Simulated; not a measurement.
# Ir4O8, BLYP: a self-consistent calculation at fixed positions

Program: an electronic-structure code (development build), plane waves with its own PAW datasets. The cell is strained, with displaced atoms. It was generated, and needn't be a real material.

## Input

Lengths are in Å, energies in eV and positions fractional. Keys for the starting density, mixing and convergence are left out.

```yaml
crystal:
  lattice:
    - [4.478714, -0.020323, 0.000253]
    - [-0.020323, 4.517953, 0.021988]
    - [0.000354, 0.030832, 6.3773]
  atoms:
    - { symbol: Ir, position: [0.98075, 0.016074, 0.993143] }
    - { symbol: Ir, position: [0.017774, 0.006324, 0.483222] }
    - { symbol: Ir, position: [0.515103, 0.474241, 0.256668] }
    - { symbol: Ir, position: [0.510362, 0.515521, 0.749779] }
    - { symbol: O, position: [0.267, 0.307368, 0.989807] }
    - { symbol: O, position: [0.26823, 0.301031, 0.502921] }
    - { symbol: O, position: [0.200857, 0.794353, 0.255956] }
    - { symbol: O, position: [0.187646, 0.797836, 0.732511] }
    - { symbol: O, position: [0.680479, 0.695662, 0.96321] }
    - { symbol: O, position: [0.683263, 0.69985, 0.508108] }
    - { symbol: O, position: [0.816951, 0.190144, 0.235113] }
    - { symbol: O, position: [0.800476, 0.201913, 0.755947] }
kpoints:
  mp_grid: { grid: [4, 4, 3], shift: [0.0, 0.0, 0.5] }
magnetization:
  spin_polarized: false
scf:
  occupations: { method: fermi_dirac }
  lower_state_search: "off"
hamiltonian:
  pseudopotentials: { kind: paw }
  xc: blyp
basis:
  ecutwfc: 420
```

## Result

- Free energy: -52385.4539 eV per cell, -4365.4545 eV per atom (its zero depends on the PAW datasets)
- Energy extrapolated to zero smearing: -52385.3511 eV per cell
- Valence electrons: 116
- k-points at the start of the run: 26
- Spin: not polarised

Electrons near each atom are the smooth valence density's integral over a sphere (radii in Å: Ir 1.40, O 0.95). The spheres may overlap, only waves up to 11 Å⁻¹ are summed, and the values aren't ionic charges.

| Atom | Electrons |
|---|---|
| Ir 1 | 16.75 |
| Ir 2 | 16.86 |
| Ir 3 | 16.25 |
| Ir 4 | 16.95 |
| O 5 | 5.78 |
| O 6 | 5.88 |
| O 7 | 5.73 |
| O 8 | 5.76 |
| O 9 | 5.87 |
| O 10 | 5.78 |
| O 11 | 5.89 |
| O 12 | 5.80 |

Long-wave Fourier components of the smooth valence density, as its integral over the cell times exp(-iG·r), in electrons:

| h k l | d, Å | Re | Im |
|---|---|---|---|
| 0 0 1 | 6.377 | -0.81 | 1.11 |
| 0 1 0 | 4.518 | -0.27 | -2.39 |
| 1 0 0 | 4.479 | 1.74 | 1.18 |
| 0 1 1 | 3.703 | -3.45 | -3.63 |
| 0 1 -1 | 3.670 | 3.91 | -0.44 |
| 1 0 1 | 3.665 | -0.54 | 2.29 |
| 1 0 -1 | 3.665 | 1.63 | 5.06 |
| 1 -1 0 | 3.195 | 44.3 | 2.65 |
| 0 0 2 | 3.188 | -0.63 | 4.72 |
| 1 1 0 | 3.166 | 44.0 | -4.29 |
| 1 -1 -1 | 2.864 | 1.52 | 2.80 |
| 1 -1 1 | 2.849 | -2.75 | 4.68 |
| 1 1 1 | 2.844 | 2.20 | -0.30 |
| 1 1 -1 | 2.828 | -2.29 | 3.45 |

This state isn't known to be the ground state.
